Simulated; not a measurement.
# Bi2LaSi2, PBE: a self-consistent calculation at fixed positions

Program: an electronic-structure code (development build), plane waves with its own PAW datasets. The cell is a known structure type with other elements put in, then strained and with its atoms displaced. It was generated, and needn't be a real material.

## Input

Lengths are in Å, energies in eV and positions fractional. Keys for the starting density, mixing and convergence are left out.

```yaml
crystal:
  lattice:
    - [0.003479, 4.729978, -0.003291]
    - [4.760625, 0.003479, -0.000224]
    - [2.382316, 2.370617, -5.591557]
  atoms:
    - { symbol: Bi, position: [0.735282, 0.242151, 0.533527] }
    - { symbol: Bi, position: [0.288286, 0.719477, 0.478866] }
    - { symbol: La, position: [0.042675, 0.003796, 0.990324] }
    - { symbol: Si, position: [0.445646, 0.387305, 0.236176] }
    - { symbol: Si, position: [0.672669, 0.62664, 0.737592] }
kpoints:
  mp_grid: { grid: [4, 4, 3], shift: [0.0, 0.0, 0.0] }
magnetization:
  spin_polarized: false
scf:
  occupations: { method: fermi_dirac }
  lower_state_search: "off"
hamiltonian:
  pseudopotentials: { kind: paw }
  xc: pbe
basis:
  ecutwfc: 420
```

## Result

- Free energy: -32312.9553 eV per cell, -6462.5911 eV per atom (its zero depends on the PAW datasets)
- Energy extrapolated to zero smearing: -32312.8886 eV per cell
- Valence electrons: 49
- k-points at the start of the run: 26
- Spin: not polarised

Electrons near each atom are the smooth valence density's integral over a sphere (radii in Å: Bi 1.40, La 1.40, Si 1.40). The spheres may overlap, only waves up to 11 Å⁻¹ are summed, and the values aren't ionic charges.

| Atom | Electrons |
|---|---|
| Bi 1 | 13.06 |
| Bi 2 | 13.03 |
| La 3 | 8.17 |
| Si 4 | 3.26 |
| Si 5 | 3.33 |

Long-wave Fourier components of the smooth valence density, as its integral over the cell times exp(-iG·r), in electrons:

| h k l | d, Å | Re | Im |
|---|---|---|---|
| 0 0 1 | 5.590 | -16.1 | 1.42 |
| 0 1 1 | 4.380 | 8.56 | 0.56 |
| 0 1 0 | 4.380 | 1.64 | -0.22 |
| 1 0 1 | 4.358 | 3.40 | -0.49 |
| 1 0 0 | 4.354 | -0.49 | -0.22 |
| 1 1 1 | 3.358 | -10.3 | -2.16 |
| 1 -1 0 | 3.353 | -9.55 | 1.25 |
| 0 1 2 | 2.934 | -0.97 | 0.31 |
| 0 1 -1 | 2.934 | 3.56 | -0.75 |
| 1 0 2 | 2.929 | 7.93 | -1.23 |
| 1 0 -1 | 2.925 | 9.77 | -1.94 |
| 1 1 2 | 2.880 | 18.1 | -1.02 |
| 1 1 0 | 2.877 | 18.6 | -0.46 |
| 1 -1 1 | 2.877 | 18.1 | -4.13 |

This state isn't known to be the ground state.
